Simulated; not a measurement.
# Cr4O6, PBE: a self-consistent calculation at fixed positions

Program: an electronic-structure code (development build), plane waves with its own PAW datasets. The cell is strained, with displaced atoms. It was generated, and needn't be a real material.

## Input

Lengths are in Å, energies in eV and positions fractional. Keys for the starting density, mixing and convergence are left out.

```yaml
crystal:
  lattice:
    - [5.51052471, -0.00235421, -0.00051365]
    - [3.15877462, 4.50721049, -0.00046114]
    - [3.15960833, 1.64188903, 4.21102092]
  atoms:
    - { symbol: Cr, position: [0.09148873, 0.10317524, 0.10122877] }
    - { symbol: Cr, position: [0.40938422, 0.39978139, 0.40294607] }
    - { symbol: Cr, position: [0.90655029, 0.8995306, 0.89502926] }
    - { symbol: Cr, position: [0.59457433, 0.60357403, 0.60384693] }
    - { symbol: O, position: [0.70578536, 0.80020822, 0.2522844] }
    - { symbol: O, position: [0.24260683, 0.69768317, 0.80812554] }
    - { symbol: O, position: [0.8056008, 0.25005412, 0.69658938] }
    - { symbol: O, position: [0.30048256, 0.19419551, 0.74265118] }
    - { symbol: O, position: [0.75762163, 0.29986619, 0.20083292] }
    - { symbol: O, position: [0.19534361, 0.76182448, 0.3043173] }
kpoints:
  mp_grid: { grid: [4, 4, 4], shift: [0.5, 0.5, 0.5] }
magnetization:
  spin_polarized: false
scf:
  occupations: { method: fermi_dirac }
  lower_state_search: "off"
hamiltonian:
  pseudopotentials: { kind: paw }
  xc: pbe
basis:
  ecutwfc: 420
```

## Result

- Free energy: -16897.5622 eV per cell, -1689.7562 eV per atom (its zero depends on the PAW datasets)
- Energy extrapolated to zero smearing: -16897.4400 eV per cell
- Valence electrons: 92
- k-points at the start of the run: 32
- Spin: not polarised

Electrons near each atom are the smooth valence density's integral over a sphere (radii in Å: Cr 1.40, O 0.95). The spheres may overlap, only waves up to 11 Å⁻¹ are summed, and the values aren't ionic charges.

| Atom | Electrons |
|---|---|
| Cr 1 | 18.31 |
| Cr 2 | 17.88 |
| Cr 3 | 18.17 |
| Cr 4 | 17.82 |
| O 5 | 6.27 |
| O 6 | 6.43 |
| O 7 | 6.30 |
| O 8 | 6.31 |
| O 9 | 6.49 |
| O 10 | 6.29 |

Long-wave Fourier components of the smooth valence density, as its integral over the cell times exp(-iG·r), in electrons:

| h k l | d, Å | Re | Im |
|---|---|---|---|
| 1 1 1 | 4.660 | -0.29 | -0.31 |
| 0 0 1 | 4.211 | -0.55 | 0.49 |
| 1 0 0 | 4.205 | 0.97 | 0.39 |
| 0 1 0 | 4.200 | 0.50 | 0.06 |
| 1 0 1 | 3.731 | 23.7 | -0.39 |
| 1 1 0 | 3.731 | 23.3 | -0.47 |
| 0 1 1 | 3.728 | 20.8 | -0.04 |
| 1 1 2 | 2.742 | -35.4 | 1.61 |
| 2 1 1 | 2.739 | -34.5 | 0.78 |
| 1 2 1 | 2.736 | -35.2 | -0.06 |
| 1 0 -1 | 2.548 | 25.0 | 0.12 |
| 0 1 -1 | 2.547 | 24.9 | 0.33 |
| 1 -1 0 | 2.543 | 25.1 | -0.22 |
| 2 1 2 | 2.363 | 0.46 | -1.74 |

This state isn't known to be the ground state.
